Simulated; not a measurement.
# VF3Pd, r2SCANh: a self-consistent calculation at fixed positions

Program: an electronic-structure code (development build), plane waves with its own PAW datasets. The cell is a known structure type with other elements put in, at an estimated volume. It was generated, and needn't be a real material.

## Input

Lengths are in Å, energies in eV and positions fractional. Keys for the starting density, mixing and convergence are left out.

```yaml
crystal:
  lattice:
    - [3.670966, 0.0, 0.0]
    - [0.0, 3.670966, 0.0]
    - [0.0, 0.0, 3.670966]
  atoms:
    - { symbol: V, position: [0.5, 0.5, 0.5], spin: 2.0 }
    - { symbol: F, position: [0.5, 0.5, 0.0] }
    - { symbol: F, position: [0.0, 0.5, 0.5] }
    - { symbol: F, position: [0.5, 0.0, 0.5] }
    - { symbol: Pd, position: [0.0, 0.0, 0.0], spin: 1.0 }
kpoints:
  mp_grid: { grid: [3, 3, 3], shift: [0, 0, 0] }
magnetization:
  spin_polarized: true
scf:
  occupations: { method: fermi_dirac }
hamiltonian:
  pseudopotentials: { kind: paw }
  xc: r2scanh
basis:
  ecutwfc: 500
```

## Result

The hybrid ran on the mesh above. Its free energy and density were then corrected to a 5×5×5 mesh, by adding the change that an r2SCAN run showed between the two meshes.

- Free energy: -12330.6164 eV per cell, -2466.1233 eV per atom (its zero depends on the PAW datasets)
- Valence electrons: 52
- Spin: collinear
- Total spin moment of the cell: about 2.0 μB

Electrons near each atom are the smooth valence density's integral over a sphere (radii in Å: V 1.40, F 0.96, Pd 1.40). The spheres may overlap, only waves up to 11 Å⁻¹ are summed, and the values aren't ionic charges. The spin moments are the program's own, from other spheres that don't overlap.

| Atom | Electrons | Spin moment, μB |
|---|---|---|
| V 1 | 14.18 | 1.58 |
| F 2 | 6.90 | 0.03 |
| F 3 | 6.90 | 0.03 |
| F 4 | 6.90 | 0.03 |
| Pd 5 | 17.23 | -0.18 |

Long-wave Fourier components of the smooth valence density, as its integral over the cell times exp(-iG·r), in electrons:

| h k l | d, Å | Re | Im |
|---|---|---|---|
| 0 0 1 | 3.671 | -1.74 | 0.00 |
| 0 1 0 | 3.671 | -1.74 | 0.00 |
| 1 0 0 | 3.671 | -1.74 | 0.00 |
| 0 1 1 | 2.596 | 12.9 | 0.00 |
| 0 1 -1 | 2.596 | 12.8 | 0.00 |
| 1 0 1 | 2.596 | 12.8 | 0.00 |
| 1 0 -1 | 2.596 | 12.9 | 0.00 |
| 1 1 0 | 2.596 | 12.8 | 0.00 |
| 1 -1 0 | 2.596 | 12.9 | 0.00 |
| 1 1 1 | 2.119 | 14.9 | 0.00 |
| 1 1 -1 | 2.119 | 14.9 | 0.00 |
| 1 -1 1 | 2.119 | 14.9 | 0.00 |
| 1 -1 -1 | 2.119 | 14.9 | 0.00 |
| 0 0 2 | 1.835 | 22.7 | 0.00 |

This state isn't known to be the ground state. A hybrid can settle in a wrong state on a partly filled d or f shell, so these values are doubtful.
